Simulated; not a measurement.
# Cl7BrBa8H8, a composed functional: a self-consistent calculation at fixed positions

Program: an electronic-structure code (development build), plane waves with its own PAW datasets. The cell is a crystal's, with a point defect. It was generated, and needn't be a real material. It carries a charge of +2 e.

## Input

Lengths are in Å, energies in eV and positions fractional. Keys for the starting density, mixing and convergence are left out.

```yaml
crystal:
  lattice:
    - [4.589487, 4.545281, -7.505526]
    - [-0.001851, 8.843093, -0.151356]
    - [4.807863, -0.125586, 7.561857]
  atoms:
    - { symbol: Cl, position: [0.321135, 0.502729, 0.947653] }
    - { symbol: Cl, position: [0.318559, 0.978507, 0.932846] }
    - { symbol: Cl, position: [0.819484, 0.222714, 0.498947] }
    - { symbol: Br, position: [0.804939, 0.765437, 0.418881] }
    - { symbol: Cl, position: [0.195694, 0.268154, 0.577128] }
    - { symbol: Cl, position: [0.1509, 0.793018, 0.504037] }
    - { symbol: Cl, position: [0.703306, 0.031868, 0.0341] }
    - { symbol: Cl, position: [0.735792, 0.47979, 0.094978] }
    - { symbol: Ba, position: [0.021175, 0.098689, 0.209477] }
    - { symbol: Ba, position: [0.056661, 0.57333, 0.225116] }
    - { symbol: Ba, position: [0.497474, 0.375585, 0.716137] }
    - { symbol: Ba, position: [0.482619, 0.869953, 0.748134] }
    - { symbol: Ba, position: [0.458433, 0.173843, 0.292762] }
    - { symbol: Ba, position: [0.471884, 0.620945, 0.215737] }
    - { symbol: Ba, position: [0.957451, 0.399416, 0.780929] }
    - { symbol: Ba, position: [0.983608, 0.852871, 0.752972] }
    - { symbol: H, position: [0.380632, 0.407691, 0.378748] }
    - { symbol: H, position: [0.361337, 0.976236, 0.380996] }
    - { symbol: H, position: [0.895372, 0.201613, 0.907673] }
    - { symbol: H, position: [0.880113, 0.677574, 0.874938] }
    - { symbol: H, position: [0.136661, 0.30306, 0.124247] }
    - { symbol: H, position: [0.127473, 0.793282, 0.140573] }
    - { symbol: H, position: [0.631721, 0.052788, 0.602776] }
    - { symbol: H, position: [0.555511, 0.637321, 0.587039] }
kpoints:
  mp_grid: { grid: [3, 3, 3], shift: [0.5, 0.0, 0.5] }
magnetization:
  spin_polarized: false
scf:
  occupations: { method: gaussian, width: 0.0371 }
  lower_state_search: "off"
hamiltonian:
  pseudopotentials: { kind: paw }
  xc: { exchange: r2scan, correlation: pbe }
total_charge: 2
basis:
  ecutwfc: 500
```

## Result

- Free energy: -58264.3459 eV per cell, -2427.6811 eV per atom (its zero depends on the PAW datasets)
- Energy extrapolated to zero smearing: -58264.3364 eV per cell
- Valence electrons: 142
- k-points at the start of the run: 14
- Spin: not polarised

Electrons near each atom are the smooth valence density's integral over a sphere (radii in Å: Cl 1.28, Br 1.40, Ba 1.40, H 0.66). The spheres may overlap, only waves up to 11 Å⁻¹ are summed, and the values aren't ionic charges.

| Atom | Electrons |
|---|---|
| Cl 1 | 6.29 |
| Cl 2 | 6.28 |
| Cl 3 | 6.19 |
| Br 4 | 6.09 |
| Cl 5 | 6.21 |
| Cl 6 | 6.22 |
| Cl 7 | 6.18 |
| Cl 8 | 6.25 |
| Ba 9 | 7.31 |
| Ba 10 | 7.31 |
| Ba 11 | 7.26 |
| Ba 12 | 7.35 |
| Ba 13 | 7.36 |
| Ba 14 | 7.32 |
| Ba 15 | 7.30 |
| Ba 16 | 7.29 |
| H 17 | 0.70 |
| H 18 | 0.56 |
| H 19 | 0.61 |
| H 20 | 0.63 |
| H 21 | 0.65 |
| H 22 | 0.62 |
| H 23 | 0.58 |
| H 24 | 0.57 |

Long-wave Fourier components of the smooth valence density, as the integral over the cell of the density times exp(-iG·r), in electrons:

| h k l | d, Å | Re | Im |
|---|---|---|---|
| 0 0 1 | 8.064 | 2.12 | -0.31 |
| 1 0 0 | 7.859 | 2.43 | -4.63 |
| 1 1 0 | 7.764 | 3.13 | 3.31 |
| 0 1 0 | 7.646 | -1.70 | -2.27 |
| 1 0 -1 | 7.490 | -8.19 | 1.78 |
| 1 1 -1 | 6.377 | -1.23 | -3.39 |
| 0 1 1 | 6.188 | -4.17 | 5.00 |
| 0 1 -1 | 5.073 | -3.40 | -1.61 |
| 1 1 1 | 5.042 | 3.08 | -6.96 |
| 2 1 -1 | 4.839 | -0.97 | 1.49 |
| 1 -1 -1 | 4.700 | -4.20 | 8.24 |
| 1 0 1 | 4.698 | -2.87 | -0.56 |
| 2 1 0 | 4.543 | 1.04 | 1.65 |
| 1 -1 0 | 4.472 | -1.57 | -1.02 |

This state isn't known to be the ground state.
